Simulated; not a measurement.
# Mn2As2Zn, PBE0: a self-consistent calculation at fixed positions

Program: an electronic-structure code (development build), plane waves with its own PAW datasets. The cell matches entry 1536588 of the Crystallography Open Database, at 1.042 times its volume per atom.

## Input

Lengths are in Å, energies in eV and positions fractional. Keys for the starting density, mixing and convergence are left out.

```yaml
crystal:
  lattice:
    - [4.155251, 0.0, 0.0]
    - [-2.077625, 3.598554, 0.0]
    - [0.0, 0.0, 6.662187]
  atoms:
    - { symbol: Mn, position: [0.3333, 0.6667, 0.36944] }
    - { symbol: Mn, position: [0.6667, 0.3333, 0.63056] }
    - { symbol: As, position: [0.3333, 0.6667, 0.76793] }
    - { symbol: As, position: [0.6667, 0.3333, 0.23207] }
    - { symbol: Zn, position: [0.0, 0.0, 0.0] }
kpoints:
  mp_grid: { grid: [3, 3, 2], shift: [0, 0, 0] }
magnetization:
  spin_polarized: false
scf:
  occupations: { method: gaussian, width: 0.059 }
hamiltonian:
  pseudopotentials: { kind: paw }
  xc: pbe0
basis:
  ecutwfc: 420
```

## Result

The hybrid ran on the mesh above. Its free energy and density were then corrected to a 5×5×3 mesh, by adding the change that a PBE run showed between the two meshes.

- Free energy: -20823.0666 eV per cell, -4164.6133 eV per atom (its zero depends on the PAW datasets)
- Valence electrons: 72
- k-points at the start of the run: 8
- Spin: not polarised

Electrons near each atom are the smooth valence density's integral over a sphere (radii in Å: Mn 1.40, As 1.40, Zn 1.40). The spheres may overlap, only waves up to 11 Å⁻¹ are summed, and the values aren't ionic charges.

| Atom | Electrons |
|---|---|
| Mn 1 | 14.23 |
| Mn 2 | 14.23 |
| As 3 | 14.09 |
| As 4 | 14.09 |
| Zn 5 | 10.84 |

Long-wave Fourier components of the smooth valence density, as its integral over the cell times exp(-iG·r), in electrons:

| h k l | d, Å | Re | Im |
|---|---|---|---|
| 0 0 1 | 6.662 | -4.77 | 0.00 |
| 0 1 0 | 3.599 | -13.5 | 0.00 |
| 1 0 0 | 3.599 | -13.5 | 0.00 |
| 1 -1 0 | 3.599 | -13.5 | 0.00 |
| 0 0 2 | 3.331 | -13.7 | 0.00 |
| 0 1 1 | 3.166 | 10.4 | 0.00 |
| 0 1 -1 | 3.166 | 19.0 | 0.00 |
| 1 0 1 | 3.166 | 19.0 | 0.00 |
| 1 0 -1 | 3.166 | 10.4 | 0.00 |
| 1 -1 1 | 3.166 | 10.4 | 0.00 |
| 1 -1 -1 | 3.166 | 19.0 | 0.00 |
| 0 1 2 | 2.445 | -2.36 | 0.00 |
| 0 1 -2 | 2.445 | 35.2 | 0.00 |
| 1 0 2 | 2.445 | 35.2 | 0.00 |

This state isn't known to be the ground state.
